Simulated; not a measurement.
# LiRhF6, PBE +U with spin-orbit coupling: a self-consistent calculation at fixed positions

Program: an electronic-structure code (development build), plane waves with its own PAW datasets. The cell matches entry 1531406 of the Crystallography Open Database, at 1.006 times its volume per atom.

## Input

Lengths are in Å, energies in eV and positions fractional. Keys for the starting density, mixing and convergence are left out.

```yaml
crystal:
  lattice:
    - [2.515497, 4.356965, 0.0]
    - [-2.515497, 4.356965, 0.0]
    - [0.0, -2.904643, 4.529335]
  atoms:
    - { symbol: Li, position: [0.5, 0.5, 0.5] }
    - { symbol: Rh, position: [0.0, 0.0, 0.0], spin: 1, spin_axis: [0.0, -0.53983, 0.84178] }
    - { symbol: F, position: [0.2352, 0.8902, 0.7615] }
    - { symbol: F, position: [0.6361, 0.2352, 0.7615] }
    - { symbol: F, position: [0.8902, 0.6361, 0.7615] }
    - { symbol: F, position: [0.7648, 0.1098, 0.2385] }
    - { symbol: F, position: [0.3639, 0.7648, 0.2385] }
    - { symbol: F, position: [0.1098, 0.3639, 0.2385] }
kpoints:
  mp_grid: { grid: [4, 4, 4], shift: [0.0, 0.0, 0.5] }
magnetization:
  noncollinear: true
  spin_orbit: true
scf:
  occupations: { method: fermi_dirac }
hamiltonian:
  pseudopotentials: { kind: paw_fr }
  xc: pbe
  hubbard:
    projectors: all-electron-ortho-atomic
    sites: [{ species: Rh, l: d, u_eff: 2.58 }]
basis:
  ecutwfc: 420
```

## Result

- Free energy: -11455.6078 eV per cell, -1431.9510 eV per atom (its zero depends on the PAW datasets)
- Energy extrapolated to zero smearing: -11455.5915 eV per cell
- Valence electrons: 62
- k-points at the start of the run: 32
- Spin: spinor wavefunctions
- Total spin moment of the cell: about (0.0, 0.0, 1.9) μB

Electrons near each atom are the smooth valence density's integral over a sphere (radii in Å: Li 1.40, Rh 1.40, F 0.96). The spheres may overlap, only waves up to 11 Å⁻¹ are summed, and the values aren't ionic charges. The spin moments are the program's own, under a smooth weight round each atom that overlaps its neighbours', so an atom can show some of a neighbour's spin and they needn't add up to the total.

| Atom | Electrons | Spin moment (x, y, z), μB |
|---|---|---|
| Li 1 | 3.23 | 0.00, 0.00, 0.02 |
| Rh 2 | 17.46 | 0.00, 0.00, 1.06 |
| F 3 | 6.69 | 0.01, 0.01, 0.20 |
| F 4 | 6.69 | -0.01, 0.00, 0.20 |
| F 5 | 6.69 | 0.00, -0.01, 0.20 |
| F 6 | 6.69 | 0.01, 0.01, 0.20 |
| F 7 | 6.69 | -0.01, 0.00, 0.20 |
| F 8 | 6.69 | 0.00, -0.01, 0.20 |

Eigenvalues of the Hubbard occupation matrices (spin and orbital together):

- Rh 2 4d: 0.44 0.45 0.46 0.47 0.48 0.49 0.97 0.99 0.99 0.99

Long-wave Fourier components of the smooth valence density, as its integral over the cell times exp(-iG·r), in electrons:

| h k l | d, Å | Re | Im |
|---|---|---|---|
| 0 0 1 | 4.529 | 13.7 | 0.00 |
| 0 1 0 | 4.149 | 13.1 | 0.00 |
| 1 0 0 | 4.149 | 13.1 | 0.00 |
| 1 1 -1 | 4.149 | 13.1 | 0.00 |
| 0 1 -1 | 3.668 | 18.6 | 0.00 |
| 1 0 -1 | 3.668 | 18.6 | 0.00 |
| 1 1 0 | 3.668 | 18.6 | 0.00 |
| 0 1 1 | 2.679 | 7.22 | 0.00 |
| 1 0 1 | 2.679 | 7.22 | 0.00 |
| 1 1 -2 | 2.679 | 7.22 | 0.00 |
| 1 -1 0 | 2.515 | -3.12 | 0.00 |
| 1 2 -1 | 2.515 | -3.12 | 0.00 |
| 2 1 -1 | 2.515 | -3.12 | 0.00 |
| 0 1 -2 | 2.306 | 5.06 | 0.00 |

This state isn't known to be the ground state.
